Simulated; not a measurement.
# Sb2Se2I2, r2SCAN: a self-consistent calculation at fixed positions

Program: an electronic-structure code (development build), plane waves with its own PAW datasets. The cell is a known structure type with other elements put in, at an estimated volume. It was generated, and needn't be a real material.

## Input

Lengths are in Å, energies in eV and positions fractional. Keys for the starting density, mixing and convergence are left out.

```yaml
crystal:
  lattice:
    - [7.409867, 0.0, 0.0]
    - [0.400466, 5.838917, 3.848276]
    - [-1.153238, -0.994234, 3.848276]
  atoms:
    - { symbol: Sb, position: [0.75337, 0.51507, 0.61913] }
    - { symbol: Sb, position: [0.24663, 0.48493, 0.38087] }
    - { symbol: Se, position: [0.09445, 0.25352, 0.92048] }
    - { symbol: Se, position: [0.90555, 0.74648, 0.07952] }
    - { symbol: I, position: [0.63647, 0.20036, 0.21804] }
    - { symbol: I, position: [0.36353, 0.79964, 0.78196] }
kpoints:
  mp_grid: { grid: [3, 3, 5], shift: [0.0, 0.5, 0.0] }
magnetization:
  spin_polarized: false
scf:
  occupations: { method: fermi_dirac, width: 0.0814 }
  lower_state_search: "off"
hamiltonian:
  pseudopotentials: { kind: paw }
  xc: r2scan
basis:
  ecutwfc: 500
```

## Result

- Free energy: -39012.3912 eV per cell, -6502.0652 eV per atom (its zero depends on the PAW datasets)
- Energy extrapolated to zero smearing: -39012.3911 eV per cell
- Valence electrons: 96
- k-points at the start of the run: 23
- Spin: not polarised

Electrons near each atom are the smooth valence density's integral over a sphere (radii in Å: Sb 1.40, Se 1.40, I 1.40). The spheres may overlap, only waves up to 11 Å⁻¹ are summed, and the values aren't ionic charges.

| Atom | Electrons |
|---|---|
| Sb 1 | 12.78 |
| Sb 2 | 12.78 |
| Se 3 | 14.87 |
| Se 4 | 14.87 |
| I 5 | 15.06 |
| I 6 | 15.06 |

Long-wave Fourier components of the smooth valence density, as the integral over the cell of the density times exp(-iG·r), in electrons:

| h k l | d, Å | Re | Im |
|---|---|---|---|
| 1 0 0 | 7.034 | 5.08 | 0.00 |
| 0 1 0 | 6.616 | -17.3 | 0.00 |
| 1 1 0 | 5.232 | -4.17 | 0.00 |
| 1 -1 0 | 4.491 | -8.24 | 0.00 |
| 1 0 -1 | 3.849 | 4.12 | 0.00 |
| 0 1 1 | 3.848 | 4.12 | 0.00 |
| 0 0 1 | 3.760 | 11.3 | 0.00 |
| 1 -1 -1 | 3.757 | 11.3 | 0.00 |
| 2 0 0 | 3.517 | -14.0 | 0.00 |
| 2 1 0 | 3.321 | -24.5 | 0.00 |
| 0 2 0 | 3.308 | -22.2 | 0.00 |
| 1 2 0 | 3.185 | 6.53 | 0.00 |
| 1 1 1 | 3.091 | 30.6 | 0.00 |
| 2 0 -1 | 3.090 | 30.6 | 0.00 |

This state isn't known to be the ground state.
